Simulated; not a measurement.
# Ba2Fe4S6, RPBE with spin-orbit coupling: a self-consistent calculation at fixed positions

Program: an electronic-structure code (development build), plane waves with its own PAW datasets. The cell matches entry 1527523 of the Crystallography Open Database, at 1.039 times its volume per atom.

## Input

Lengths are in Å, energies in eV and positions fractional. Keys for the starting density, mixing and convergence are left out.

```yaml
crystal:
  lattice:
    - [4.448561, 5.682064, 0.0]
    - [4.448561, -5.682064, 0.0]
    - [0.0, 0.0, -5.354379]
  atoms:
    - { symbol: Ba, position: [0.6859, 0.3141, 0.75] }
    - { symbol: Ba, position: [0.3141, 0.6859, 0.25] }
    - { symbol: Fe, position: [0.8464, 0.8464, 0.0] }
    - { symbol: Fe, position: [0.1536, 0.1536, 0.5] }
    - { symbol: Fe, position: [0.1536, 0.1536, 0.0] }
    - { symbol: Fe, position: [0.8464, 0.8464, 0.5] }
    - { symbol: S, position: [0.5842, 0.8306, 0.75] }
    - { symbol: S, position: [0.4158, 0.1694, 0.25] }
    - { symbol: S, position: [0.8306, 0.5842, 0.25] }
    - { symbol: S, position: [0.1694, 0.4158, 0.75] }
    - { symbol: S, position: [0.1147, 0.8853, 0.75] }
    - { symbol: S, position: [0.8853, 0.1147, 0.25] }
kpoints:
  mp_grid: { grid: [3, 3, 4], shift: [0.0, 0.0, 0.5] }
magnetization:
  noncollinear: true
  spin_orbit: true
scf:
  occupations: { method: fermi_dirac }
hamiltonian:
  pseudopotentials: { kind: paw_fr }
  xc: rpbe
basis:
  ecutwfc: 420
```

## Result

- Free energy: -35313.1407 eV per cell, -2942.7617 eV per atom (its zero depends on the PAW datasets)
- Energy extrapolated to zero smearing: -35312.9521 eV per cell
- Valence electrons: 120
- k-points at the start of the run: 8
- Spin: spinor wavefunctions, with every site's spin moment under 0.01 μB

Electrons near each atom are the smooth valence density's integral over a sphere (radii in Å: Ba 1.40, Fe 1.40, S 1.32). The spheres may overlap, only waves up to 11 Å⁻¹ are summed, and the values aren't ionic charges.

| Atom | Electrons |
|---|---|
| Ba 1 | 7.31 |
| Ba 2 | 7.31 |
| Fe 3 | 15.87 |
| Fe 4 | 15.87 |
| Fe 5 | 15.87 |
| Fe 6 | 15.87 |
| S 7 | 5.35 |
| S 8 | 5.35 |
| S 9 | 5.35 |
| S 10 | 5.35 |
| S 11 | 5.47 |
| S 12 | 5.47 |

Long-wave Fourier components of the smooth valence density, as its integral over the cell times exp(-iG·r), in electrons:

| h k l | d, Å | Re | Im |
|---|---|---|---|
| 0 1 0 | 7.005 | 31.6 | 0.00 |
| 1 0 0 | 7.005 | 31.6 | 0.00 |
| 1 -1 0 | 5.682 | 49.5 | 0.00 |
| 1 1 0 | 4.449 | -13.8 | 0.00 |
| 0 1 1 | 4.254 | 1.84 | 0.00 |
| 0 1 -1 | 4.254 | -1.84 | 0.00 |
| 1 0 1 | 4.254 | -1.84 | 0.00 |
| 1 0 -1 | 4.254 | 1.84 | 0.00 |
| 1 -1 1 | 3.897 | -0.53 | 0.00 |
| 1 -1 -1 | 3.897 | 0.53 | 0.00 |
| 0 2 0 | 3.503 | -22.8 | 0.00 |
| 2 0 0 | 3.503 | -22.8 | 0.00 |
| 1 -2 0 | 3.485 | 34.9 | 0.00 |
| 2 -1 0 | 3.485 | 34.9 | 0.00 |

This state isn't known to be the ground state.
